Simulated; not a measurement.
# Rh12Nb4, PBE: a self-consistent calculation at fixed positions

Program: an electronic-structure code (development build), plane waves with its own PAW datasets. The cell is strained, with displaced atoms. It was generated, and needn't be a real material.

## Input

Lengths are in Å, energies in eV and positions fractional. Keys for the starting density, mixing and convergence are left out.

```yaml
crystal:
  lattice:
    - [7.774261, -0.01901, 0.102557]
    - [-0.01901, 7.682491, -0.01671]
    - [0.051278, -0.008355, 3.907774]
  atoms:
    - { symbol: Rh, position: [0.013051, 0.23671, 0.496405] }
    - { symbol: Rh, position: [0.987, 0.761467, 0.495883] }
    - { symbol: Rh, position: [0.520265, 0.25204, 0.522539] }
    - { symbol: Rh, position: [0.4771, 0.743527, 0.477115] }
    - { symbol: Rh, position: [0.251016, 0.011048, 0.496294] }
    - { symbol: Rh, position: [0.255037, 0.490854, 0.466504] }
    - { symbol: Rh, position: [0.750782, 0.020067, 0.490417] }
    - { symbol: Rh, position: [0.74374, 0.487597, 0.47438] }
    - { symbol: Rh, position: [0.260951, 0.248897, 0.022097] }
    - { symbol: Rh, position: [0.254341, 0.739304, 0.978398] }
    - { symbol: Rh, position: [0.742564, 0.260258, 0.987481] }
    - { symbol: Rh, position: [0.745773, 0.771225, 0.989217] }
    - { symbol: Nb, position: [0.988646, 0.024727, 0.031177] }
    - { symbol: Nb, position: [0.005021, 0.493643, 0.992993] }
    - { symbol: Nb, position: [0.502579, 0.010044, 0.975635] }
    - { symbol: Nb, position: [0.496744, 0.501343, 0.010881] }
kpoints:
  mp_grid: { grid: [3, 3, 5], shift: [0.0, 0.5, 0.5] }
magnetization:
  spin_polarized: false
scf:
  occupations: { method: fermi_dirac }
  lower_state_search: "off"
hamiltonian:
  pseudopotentials: { kind: paw }
  xc: pbe
basis:
  ecutwfc: 420
```

## Result

- Free energy: -95050.1952 eV per cell, -5940.6372 eV per atom (its zero depends on the PAW datasets)
- Energy extrapolated to zero smearing: -95050.0114 eV per cell
- Valence electrons: 256
- k-points at the start of the run: 23
- Spin: not polarised

Electrons near each atom are the smooth valence density's integral over a sphere (radii in Å: Rh 1.40, Nb 1.40). The spheres may overlap, only waves up to 11 Å⁻¹ are summed, and the values aren't ionic charges.

| Atom | Electrons |
|---|---|
| Rh 1 | 16.66 |
| Rh 2 | 16.32 |
| Rh 3 | 16.69 |
| Rh 4 | 16.48 |
| Rh 5 | 16.47 |
| Rh 6 | 16.56 |
| Rh 7 | 16.62 |
| Rh 8 | 16.48 |
| Rh 9 | 16.60 |
| Rh 10 | 16.44 |
| Rh 11 | 16.68 |
| Rh 12 | 16.37 |
| Nb 13 | 11.59 |
| Nb 14 | 11.34 |
| Nb 15 | 11.51 |
| Nb 16 | 11.58 |

Long-wave Fourier components of the smooth valence density, as its integral over the cell times exp(-iG·r), in electrons:

| h k l | d, Å | Re | Im |
|---|---|---|---|
| 1 0 0 | 7.772 | -3.66 | 0.16 |
| 0 1 0 | 7.682 | 1.50 | -8.19 |
| 1 -1 0 | 5.477 | 1.09 | 3.74 |
| 1 1 0 | 5.451 | 6.85 | 2.90 |
| 0 0 1 | 3.907 | -16.7 | -5.24 |
| 2 0 0 | 3.886 | -17.9 | 1.84 |
| 0 2 0 | 3.841 | -17.0 | -2.57 |
| 1 0 1 | 3.528 | -3.96 | -1.74 |
| 0 1 -1 | 3.488 | -1.54 | -1.37 |
| 0 1 1 | 3.476 | -1.97 | 5.13 |
| 2 -1 0 | 3.474 | 10.6 | -0.55 |
| 2 1 0 | 3.461 | -8.61 | 3.16 |
| 1 0 -1 | 3.454 | 0.64 | 2.79 |
| 1 -2 0 | 3.450 | 6.74 | 0.98 |

This state isn't known to be the ground state.
